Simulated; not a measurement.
# O3CrCe, r2SCAN with spin-orbit coupling: a self-consistent calculation at fixed positions

Program: an electronic-structure code (development build), plane waves with its own PAW datasets. The cell matches entry 4124862 of the Crystallography Open Database, at 1.026 times its volume per atom.

## Input

Lengths are in Å, energies in eV and positions fractional. Keys for the starting density, mixing and convergence are left out.

```yaml
crystal:
  lattice:
    - [3.923572, 0.0, 0.0]
    - [0.0, 3.923572, 0.0]
    - [0.0, 0.0, 3.923572]
  atoms:
    - { symbol: O, position: [0.5, 0.5, 0.0] }
    - { symbol: O, position: [0.0, 0.5, 0.5] }
    - { symbol: O, position: [0.5, 0.0, 0.5] }
    - { symbol: Cr, position: [0.5, 0.5, 0.5] }
    - { symbol: Ce, position: [0.0, 0.0, 0.0] }
kpoints:
  mp_grid: { grid: [5, 5, 5], shift: [0.0, 0.0, 0.0] }
magnetization:
  noncollinear: true
  spin_orbit: true
scf:
  occupations: { method: fermi_dirac }
hamiltonian:
  pseudopotentials: { kind: paw_fr }
  xc: r2scan
basis:
  ecutwfc: 500
```

## Result

- Free energy: -11667.6927 eV per cell, -2333.5385 eV per atom (its zero depends on the PAW datasets)
- Energy extrapolated to zero smearing: -11667.5140 eV per cell
- Valence electrons: 44
- k-points at the start of the run: 10
- Spin: spinor wavefunctions, with every site's spin moment under 0.01 μB

Electrons near each atom are the smooth valence density's integral over a sphere (radii in Å: O 0.95, Cr 1.40, Ce 1.40). The spheres may overlap, only waves up to 11 Å⁻¹ are summed, and the values aren't ionic charges.

| Atom | Electrons |
|---|---|
| O 1 | 5.73 |
| O 2 | 5.73 |
| O 3 | 5.73 |
| Cr 4 | 14.36 |
| Ce 5 | 9.13 |

Long-wave Fourier components of the smooth valence density, as the integral over the cell of the density times exp(-iG·r), in electrons:

| h k l | d, Å | Re | Im |
|---|---|---|---|
| 0 0 1 | 3.924 | -9.38 | 0.00 |
| 0 1 0 | 3.924 | -9.38 | 0.00 |
| 1 0 0 | 3.924 | -9.38 | 0.00 |
| 0 1 1 | 2.774 | 8.49 | 0.00 |
| 0 1 -1 | 2.774 | 8.49 | 0.00 |
| 1 0 1 | 2.774 | 8.49 | 0.00 |
| 1 0 -1 | 2.774 | 8.49 | 0.00 |
| 1 1 0 | 2.774 | 8.49 | 0.00 |
| 1 -1 0 | 2.774 | 8.49 | 0.00 |
| 1 1 1 | 2.265 | 5.65 | 0.00 |
| 1 1 -1 | 2.265 | 5.65 | 0.00 |
| 1 -1 1 | 2.265 | 5.65 | 0.00 |
| 1 -1 -1 | 2.265 | 5.65 | 0.00 |
| 0 0 2 | 1.962 | 16.6 | 0.00 |

A later search on this cell and these settings reached a state 426 meV per atom lower, so the state above isn't the ground state. An open f shell has many self-consistent states, and a run often ends in a higher one.
